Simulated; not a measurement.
# K4Cu4O4, PBE +U: a self-consistent calculation at fixed positions

Program: an electronic-structure code (development build), plane waves with its own PAW datasets. The cell matches entry 1535585 of the Crystallography Open Database, at 0.988 times its volume per atom.

## Input

Lengths are in Å, energies in eV and positions fractional. Keys for the starting density, mixing and convergence are left out.

```yaml
crystal:
  lattice:
    - [-4.6561623, 4.6561623, 2.70903988]
    - [4.6561623, -4.6561623, 2.70903988]
    - [4.6561623, 4.6561623, -2.70903988]
  atoms:
    - { symbol: K, position: [0.7484, 0.9354, 0.187] }
    - { symbol: K, position: [0.0646, 0.2516, 0.813] }
    - { symbol: K, position: [0.7484, 0.5614, 0.813] }
    - { symbol: K, position: [0.4386, 0.2516, 0.187] }
    - { symbol: Cu, position: [0.1103, 0.6103, 0.2206] }
    - { symbol: Cu, position: [0.3897, 0.6103, 0.5] }
    - { symbol: Cu, position: [0.3897, 0.8897, 0.7794] }
    - { symbol: Cu, position: [0.1103, 0.8897, 0.5] }
    - { symbol: O, position: [0.2258, 0.0038, 0.778] }
    - { symbol: O, position: [0.9962, 0.7742, 0.222] }
    - { symbol: O, position: [0.2258, 0.4478, 0.222] }
    - { symbol: O, position: [0.5522, 0.7742, 0.778] }
kpoints:
  mp_grid: { grid: [4, 4, 3], shift: [0.5, 0.5, 0.5] }
magnetization:
  spin_polarized: true
scf:
  occupations: { method: fermi_dirac, width: 0.0402 }
hamiltonian:
  pseudopotentials: { kind: paw }
  xc: pbe
  hubbard:
    projectors: all-electron-ortho-atomic
    sites: [{ species: Cu, l: d, u: 4.48, j: 0.93 }]
basis:
  ecutwfc: 420
```

## Result

- Free energy: -34921.3080 eV per cell, -2910.1090 eV per atom (its zero depends on the PAW datasets)
- Energy extrapolated to zero smearing: -34921.3080 eV per cell
- Valence electrons: 136
- k-points at the start of the run: 16
- Spin: collinear, with every site's spin moment under 0.01 μB

Electrons near each atom are the smooth valence density's integral over a sphere (radii in Å: K 1.40, Cu 1.40, O 0.95). The spheres may overlap, only waves up to 11 Å⁻¹ are summed, and the values aren't ionic charges.

| Atom | Electrons |
|---|---|
| K 1 | 7.85 |
| K 2 | 7.85 |
| K 3 | 7.85 |
| K 4 | 7.85 |
| Cu 5 | 19.15 |
| Cu 6 | 19.15 |
| Cu 7 | 19.15 |
| Cu 8 | 19.15 |
| O 9 | 5.66 |
| O 10 | 5.66 |
| O 11 | 5.66 |
| O 12 | 5.66 |

Long-wave Fourier components of the smooth valence density, as its integral over the cell times exp(-iG·r), in electrons:

| h k l | d, Å | Re | Im |
|---|---|---|---|
| 0 0 1 | 6.585 | -13.1 | 0.00 |
| 1 -1 0 | 6.585 | -13.1 | 0.00 |
| 0 1 0 | 4.683 | 1.78 | 43.7 |
| 0 1 -1 | 4.683 | 1.78 | -43.7 |
| 1 0 0 | 4.683 | 1.78 | -43.7 |
| 1 0 -1 | 4.683 | 1.78 | 43.7 |
| 1 -1 1 | 4.656 | -7.69 | 0.00 |
| 1 -1 -1 | 4.656 | -7.69 | 0.00 |
| 0 1 1 | 3.302 | -1.06 | 5.67 |
| 0 1 -2 | 3.302 | -1.06 | -5.67 |
| 1 0 1 | 3.302 | -1.06 | -5.67 |
| 1 0 -2 | 3.302 | -1.06 | 5.67 |
| 1 -2 0 | 3.302 | -1.06 | -5.67 |
| 1 -2 1 | 3.302 | -1.06 | 5.67 |

This state isn't known to be the ground state.
